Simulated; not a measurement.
# Li2B2H8, PBE: a self-consistent calculation at fixed positions

Program: an electronic-structure code (development build), plane waves with its own PAW datasets. The cell is strained, with displaced atoms. It was generated, and needn't be a real material.

## Input

Lengths are in Å, energies in eV and positions fractional. Keys for the starting density, mixing and convergence are left out.

```yaml
crystal:
  lattice:
    - [2.101657, 3.700142, -0.044095]
    - [-2.129864, 3.716427, -0.012006]
    - [-0.052236, -0.052726, 6.914129]
  atoms:
    - { symbol: Li, position: [0.346027, 0.352006, 0.99853] }
    - { symbol: Li, position: [0.630699, 0.652124, 0.483505] }
    - { symbol: B, position: [0.3431, 0.329705, 0.553589] }
    - { symbol: B, position: [0.656387, 0.673528, 0.053647] }
    - { symbol: H, position: [0.326552, 0.365171, 0.410893] }
    - { symbol: H, position: [0.664488, 0.687541, 0.924839] }
    - { symbol: H, position: [0.205323, 0.19781, 0.609676] }
    - { symbol: H, position: [0.825085, 0.36913, 0.129727] }
    - { symbol: H, position: [0.604728, 0.198595, 0.625298] }
    - { symbol: H, position: [0.808734, 0.789761, 0.128145] }
    - { symbol: H, position: [0.177737, 0.629295, 0.629761] }
    - { symbol: H, position: [0.447277, 0.756172, 0.114205] }
kpoints:
  mp_grid: { grid: [5, 5, 3], shift: [0.5, 0.0, 0.5] }
magnetization:
  spin_polarized: false
scf:
  occupations: { method: fermi_dirac }
  lower_state_search: "off"
hamiltonian:
  pseudopotentials: { kind: paw }
  xc: pbe
basis:
  ecutwfc: 420
```

## Result

- Free energy: -845.8852 eV per cell, -70.4904 eV per atom (its zero depends on the PAW datasets)
- Energy extrapolated to zero smearing: -845.8852 eV per cell
- Valence electrons: 20
- k-points at the start of the run: 38
- Spin: not polarised

Electrons near each atom are the smooth valence density's integral over a sphere (radii in Å: Li 1.40, B 1.15, H 0.66). The spheres may overlap, only waves up to 11 Å⁻¹ are summed, and the values aren't ionic charges.

| Atom | Electrons |
|---|---|
| Li 1 | 2.39 |
| Li 2 | 2.39 |
| B 3 | 4.24 |
| B 4 | 4.53 |
| H 5 | 0.96 |
| H 6 | 1.07 |
| H 7 | 0.88 |
| H 8 | 0.75 |
| H 9 | 0.89 |
| H 10 | 0.85 |
| H 11 | 0.76 |
| H 12 | 1.08 |

Long-wave Fourier components of the smooth valence density, as its integral over the cell times exp(-iG·r), in electrons:

| h k l | d, Å | Re | Im |
|---|---|---|---|
| 0 0 1 | 6.913 | 0.04 | -0.34 |
| 1 1 0 | 3.708 | -3.90 | 0.00 |
| 0 1 0 | 3.687 | -5.36 | 0.28 |
| 1 0 0 | 3.663 | -5.60 | 0.02 |
| 0 0 2 | 3.457 | 7.71 | -5.29 |
| 1 1 -1 | 3.288 | 1.54 | -2.01 |
| 1 0 -1 | 3.265 | -1.82 | 2.38 |
| 0 1 1 | 3.261 | 1.66 | 2.81 |
| 1 1 1 | 3.247 | -2.32 | -1.81 |
| 0 1 -1 | 3.246 | -1.76 | 2.06 |
| 1 0 1 | 3.209 | 1.89 | 2.56 |
| 1 1 -2 | 2.548 | -2.25 | -0.57 |
| 1 0 -2 | 2.540 | -3.47 | -0.49 |
| 0 1 2 | 2.529 | -3.24 | 0.27 |

This state isn't known to be the ground state.
